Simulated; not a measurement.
# TlAlF4, HSE06: a self-consistent calculation at fixed positions

Program: an electronic-structure code (development build), plane waves with its own PAW datasets. The cell matches entry 1000222 of the Crystallography Open Database, at 0.976 times its volume per atom.

## Input

Lengths are in Å, energies in eV and positions fractional. Keys for the starting density, mixing and convergence are left out.

```yaml
crystal:
  lattice:
    - [3.62026, 0.0, 0.0]
    - [0.0, 3.62026, 0.0]
    - [0.0, 0.0, 6.362836]
  atoms:
    - { symbol: Tl, position: [0.5, 0.5, 0.5] }
    - { symbol: Al, position: [0.0, 0.0, 0.0] }
    - { symbol: F, position: [0.5, 0.0, 0.0] }
    - { symbol: F, position: [0.0, 0.5, 0.0] }
    - { symbol: F, position: [0.0, 0.0, 0.2737] }
    - { symbol: F, position: [0.0, 0.0, 0.7263] }
kpoints:
  mp_grid: { grid: [3, 3, 2], shift: [0, 0, 0] }
magnetization:
  spin_polarized: false
scf:
  occupations: { method: gaussian, width: 0.011 }
hamiltonian:
  pseudopotentials: { kind: paw }
  xc: hse06
basis:
  ecutwfc: 420
```

## Result

The hybrid ran on the mesh above. Its free energy and density were then corrected to a 5×5×3 mesh, by adding the change that a PBE run showed between the two meshes.

- Free energy: -15225.1698 eV per cell, -2537.5283 eV per atom (its zero depends on the PAW datasets)
- Valence electrons: 44
- k-points at the start of the run: 6
- Spin: not polarised

Electrons near each atom are the smooth valence density's integral over a sphere (radii in Å: Tl 1.40, Al 1.40, F 0.96). The spheres may overlap, only waves up to 11 Å⁻¹ are summed, and the values aren't ionic charges.

| Atom | Electrons |
|---|---|
| Tl 1 | 11.08 |
| Al 2 | 5.03 |
| F 3 | 6.86 |
| F 4 | 6.86 |
| F 5 | 6.80 |
| F 6 | 6.80 |

Long-wave Fourier components of the smooth valence density, as its integral over the cell times exp(-iG·r), in electrons:

| h k l | d, Å | Re | Im |
|---|---|---|---|
| 0 0 1 | 6.363 | 2.36 | 0.00 |
| 0 1 0 | 3.620 | 4.61 | 0.00 |
| 1 0 0 | 3.620 | 4.61 | 0.00 |
| 0 0 2 | 3.181 | 8.27 | 0.00 |
| 0 1 1 | 3.147 | 6.05 | 0.00 |
| 0 1 -1 | 3.147 | 6.05 | 0.00 |
| 1 0 1 | 3.147 | 6.05 | 0.00 |
| 1 0 -1 | 3.147 | 6.05 | 0.00 |
| 1 1 0 | 2.560 | 5.95 | 0.00 |
| 1 -1 0 | 2.560 | 5.95 | 0.00 |
| 0 1 2 | 2.390 | -14.4 | 0.00 |
| 0 1 -2 | 2.390 | -14.4 | 0.00 |
| 1 0 2 | 2.390 | -14.4 | 0.00 |
| 1 0 -2 | 2.390 | -14.4 | 0.00 |

This state isn't known to be the ground state.
